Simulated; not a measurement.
# Si2Mo2PrCOs4N8, PBE: a self-consistent calculation at fixed positions

Program: an electronic-structure code (development build), plane waves with its own PAW datasets. The cell is a stack of two films. It was generated, and needn't be a real material.

## Input

Lengths are in Å, energies in eV and positions fractional. Keys for the starting density, mixing and convergence are left out.

```yaml
crystal:
  lattice:
    - [5.084188, 0.036493, 0.130823]
    - [0.032142, 4.64767, 0.026442]
    - [0.247466, 0.056788, 9.736099]
  atoms:
    - { symbol: Si, position: [0.142202, 0.429111, 0.095751] }
    - { symbol: Si, position: [0.543048, 0.405124, 0.119315] }
    - { symbol: Mo, position: [0.835455, 0.91716, 0.121567] }
    - { symbol: Mo, position: [0.811173, 0.437728, 0.342294] }
    - { symbol: Pr, position: [0.335049, 0.918156, 0.336468] }
    - { symbol: C, position: [0.81538, 0.897397, 0.341095] }
    - { symbol: Os, position: [0.190809, 0.114227, 0.611379] }
    - { symbol: Os, position: [0.698535, 0.1117, 0.849424] }
    - { symbol: Os, position: [0.662719, 0.624719, 0.617453] }
    - { symbol: Os, position: [0.192359, 0.641898, 0.855913] }
    - { symbol: "N", position: [0.553335, 0.50595, 0.789158] }
    - { symbol: "N", position: [0.28882, 0.722363, 0.559958] }
    - { symbol: "N", position: [0.093766, 0.266505, 0.907734] }
    - { symbol: "N", position: [0.835547, 0.001686, 0.659972] }
    - { symbol: "N", position: [0.806035, 0.728823, 0.913783] }
    - { symbol: "N", position: [0.091227, 0.509078, 0.665267] }
    - { symbol: "N", position: [0.3163, 0.030752, 0.802675] }
    - { symbol: "N", position: [0.587973, 0.250621, 0.569713] }
kpoints:
  mp_grid: { grid: [4, 4, 2], shift: [0.5, 0.0, 0.0] }
magnetization:
  spin_polarized: false
scf:
  occupations: { method: fermi_dirac }
  lower_state_search: "off"
hamiltonian:
  pseudopotentials: { kind: paw }
  xc: pbe
basis:
  ecutwfc: 420
```

## Result

- Free energy: -66963.5352 eV per cell, -3720.1964 eV per atom (its zero depends on the PAW datasets)
- Energy extrapolated to zero smearing: -66963.2318 eV per cell
- Valence electrons: 157
- k-points at the start of the run: 16
- Spin: not polarised

Electrons near each atom are the smooth valence density's integral over a sphere (radii in Å: Si 1.40, Mo 1.40, Pr 1.40, C 1.06, Os 1.40, N 1.02). The spheres may overlap, only waves up to 11 Å⁻¹ are summed, and the values aren't ionic charges.

| Atom | Electrons |
|---|---|
| Si 1 | 3.79 |
| Si 2 | 3.57 |
| Mo 3 | 12.61 |
| Mo 4 | 12.48 |
| Pr 5 | 10.53 |
| C 6 | 3.68 |
| Os 7 | 15.57 |
| Os 8 | 15.23 |
| Os 9 | 15.66 |
| Os 10 | 15.60 |
| N 11 | 5.12 |
| N 12 | 4.99 |
| N 13 | 4.92 |
| N 14 | 5.03 |
| N 15 | 4.87 |
| N 16 | 4.93 |
| N 17 | 4.97 |
| N 18 | 4.87 |

Long-wave Fourier components of the smooth valence density, as its integral over the cell times exp(-iG·r), in electrons:

| h k l | d, Å | Re | Im |
|---|---|---|---|
| 0 0 1 | 9.726 | -7.89 | 32.3 |
| 1 0 0 | 5.079 | 4.31 | 11.3 |
| 0 0 2 | 4.863 | -13.5 | 3.16 |
| 0 1 0 | 4.647 | 6.03 | 6.90 |
| 1 0 1 | 4.599 | 19.3 | 0.19 |
| 1 0 -1 | 4.411 | -2.48 | 9.22 |
| 0 1 1 | 4.211 | 6.82 | -1.82 |
| 0 1 -1 | 4.175 | 0.56 | 5.37 |
| 1 0 2 | 3.606 | 3.79 | -3.78 |
| 1 1 0 | 3.452 | 2.55 | -2.31 |
| 1 0 -2 | 3.426 | -0.46 | -1.94 |
| 1 -1 0 | 3.405 | 0.33 | -2.10 |
| 0 1 2 | 3.378 | -0.10 | -4.90 |
| 0 1 -2 | 3.341 | -1.92 | 4.38 |

This state isn't known to be the ground state.
